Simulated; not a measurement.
# Sn2Er2Pd4, PBE: a self-consistent calculation at fixed positions

Program: an electronic-structure code (development build), plane waves with its own PAW datasets. The cell matches entry 1524842 of the Crystallography Open Database, at 1.025 times its volume per atom.

## Input

Lengths are in Å, energies in eV and positions fractional. Keys for the starting density, mixing and convergence are left out.

```yaml
crystal:
  lattice:
    - [3.37397749, 6.74795497, 3.37397749]
    - [3.37397749, 0.0, 3.37397749]
    - [-3.37397749, 0.0, 3.37397749]
  atoms:
    - { symbol: Sn, position: [0.0, 0.5, 0.5] }
    - { symbol: Sn, position: [0.5, 0.5, 0.0] }
    - { symbol: Er, position: [0.0, 0.0, 0.0] }
    - { symbol: Er, position: [0.5, 0.0, 0.5] }
    - { symbol: Pd, position: [0.25, 0.25, 0.0] }
    - { symbol: Pd, position: [0.75, 0.25, 0.5] }
    - { symbol: Pd, position: [0.25, 0.75, 0.5] }
    - { symbol: Pd, position: [0.75, 0.75, 0.0] }
kpoints:
  mp_grid: { grid: [3, 5, 4], shift: [0.5, 0.0, 0.5] }
magnetization:
  spin_polarized: true
scf:
  occupations: { method: fermi_dirac }
hamiltonian:
  pseudopotentials: { kind: paw }
  xc: pbe
basis:
  ecutwfc: 420
```

## Result

- Free energy: -64120.8294 eV per cell, -8015.1037 eV per atom (its zero depends on the PAW datasets)
- Energy extrapolated to zero smearing: -64120.6645 eV per cell
- Valence electrons: 144
- k-points at the start of the run: 30 (the crystal's symmetry wasn't imposed)
- Spin: collinear
- Total spin moment of the cell: about 5.3 μB

Electrons near each atom are the smooth valence density's integral over a sphere (radii in Å: Sn 1.40, Er 1.40, Pd 1.40). The spheres may overlap, only waves up to 11 Å⁻¹ are summed, and the values aren't ionic charges. The spin moments are the program's own, from other spheres that don't overlap.

| Atom | Electrons | Spin moment, μB |
|---|---|---|
| Sn 1 | 12.28 | 0.00 |
| Sn 2 | 12.28 | 0.00 |
| Er 3 | 20.02 | 2.62 |
| Er 4 | 20.02 | 2.62 |
| Pd 5 | 17.32 | 0.00 |
| Pd 6 | 17.32 | 0.00 |
| Pd 7 | 17.32 | 0.00 |
| Pd 8 | 17.32 | 0.00 |

Long-wave Fourier components of the smooth valence density, as its integral over the cell times exp(-iG·r), in electrons:

| h k l | d, Å | Re | Im |
|---|---|---|---|
| 1 0 1 | 3.896 | 13.7 | 0.00 |
| 1 0 -1 | 3.896 | 13.7 | 0.00 |
| 2 1 0 | 3.896 | 13.7 | 0.00 |
| 0 1 0 | 3.896 | 13.7 | 0.00 |
| 1 1 1 | 3.374 | -1.88 | 0.00 |
| 1 1 -1 | 3.374 | -1.88 | 0.00 |
| 2 0 0 | 3.374 | -1.88 | 0.00 |
| 0 0 2 | 2.386 | 74.5 | 0.00 |
| 2 2 0 | 2.386 | 74.6 | 0.00 |
| 1 -1 1 | 2.386 | 74.6 | 0.00 |
| 1 -1 -1 | 2.386 | 74.6 | 0.00 |
| 3 1 1 | 2.386 | 74.6 | 0.00 |
| 3 1 -1 | 2.386 | 74.6 | 0.00 |
| 0 1 2 | 2.035 | 10.1 | 0.00 |

This state isn't known to be the ground state. An open f shell has many self-consistent states, and a run often ends in a higher one.
